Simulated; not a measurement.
# F6TlCs3, r2SCAN: a self-consistent calculation at fixed positions

Program: an electronic-structure code (development build), plane waves with its own PAW datasets. The cell is a slab in vacuum. It was generated, and needn't be a real material.

## Input

Lengths are in Å, energies in eV and positions fractional. Keys for the starting density, mixing and convergence are left out.

```yaml
crystal:
  lattice:
    - [6.831818, 0.0, 0.0]
    - [0.005268, 6.883811, 0.0]
    - [0.0, 0.0, 17.264771]
  atoms:
    - { symbol: F, position: [0.411167, 0.897758, 0.050083] }
    - { symbol: F, position: [0.12316, 0.592943, 0.060658] }
    - { symbol: F, position: [0.816973, 0.91468, 0.062248] }
    - { symbol: F, position: [0.10145, 0.146829, 0.057526] }
    - { symbol: Tl, position: [0.117058, 0.891701, 0.05393] }
    - { symbol: F, position: [0.612977, 0.402203, 0.217929] }
    - { symbol: F, position: [0.114463, 0.901198, 0.166679] }
    - { symbol: Cs, position: [0.630152, 0.37912, 0.054079] }
    - { symbol: Cs, position: [0.62022, 0.904481, 0.195587] }
    - { symbol: Cs, position: [0.135679, 0.430614, 0.193136] }
kpoints:
  mp_grid: { grid: [3, 3, 1], shift: [0.5, 0.0, 0.0] }
magnetization:
  spin_polarized: false
scf:
  occupations: { method: fermi_dirac }
  lower_state_search: "off"
hamiltonian:
  pseudopotentials: { kind: paw }
  xc: r2scan
basis:
  ecutwfc: 500
```

## Result

- Free energy: -33378.9563 eV per cell, -3337.8956 eV per atom (its zero depends on the PAW datasets)
- Energy extrapolated to zero smearing: -33378.9563 eV per cell
- Valence electrons: 82
- k-points at the start of the run: 5
- Spin: not polarised

Electrons near each atom are the smooth valence density's integral over a sphere (radii in Å: F 0.96, Tl 1.40, Cs 1.40). The spheres may overlap, only waves up to 11 Å⁻¹ are summed, and the values aren't ionic charges.

| Atom | Electrons |
|---|---|
| F 1 | 6.74 |
| F 2 | 6.73 |
| F 3 | 6.74 |
| F 4 | 6.89 |
| Tl 5 | 12.25 |
| F 6 | 6.67 |
| F 7 | 6.79 |
| Cs 8 | 6.67 |
| Cs 9 | 6.68 |
| Cs 10 | 6.69 |

Long-wave Fourier components of the smooth valence density, as its integral over the cell times exp(-iG·r), in electrons:

| h k l | d, Å | Re | Im |
|---|---|---|---|
| 0 0 1 | 17.265 | 57.1 | -46.1 |
| 0 0 2 | 8.632 | 14.2 | -49.1 |
| 0 1 0 | 6.884 | 12.7 | 9.08 |
| 1 0 0 | 6.832 | 10.1 | -8.95 |
| 0 1 1 | 6.394 | 17.1 | 5.93 |
| 0 1 -1 | 6.394 | 10.7 | 12.3 |
| 1 0 1 | 6.353 | 8.80 | -12.6 |
| 1 0 -1 | 6.353 | 13.9 | -6.74 |
| 0 0 3 | 5.755 | -0.33 | -25.9 |
| 0 1 2 | 5.382 | 20.3 | -3.26 |
| 0 1 -2 | 5.382 | 5.29 | 17.3 |
| 1 0 2 | 5.357 | 2.53 | -18.1 |
| 1 0 -2 | 5.357 | 17.6 | 1.34 |
| 1 1 0 | 4.851 | 13.2 | 1.28 |

This state isn't known to be the ground state.
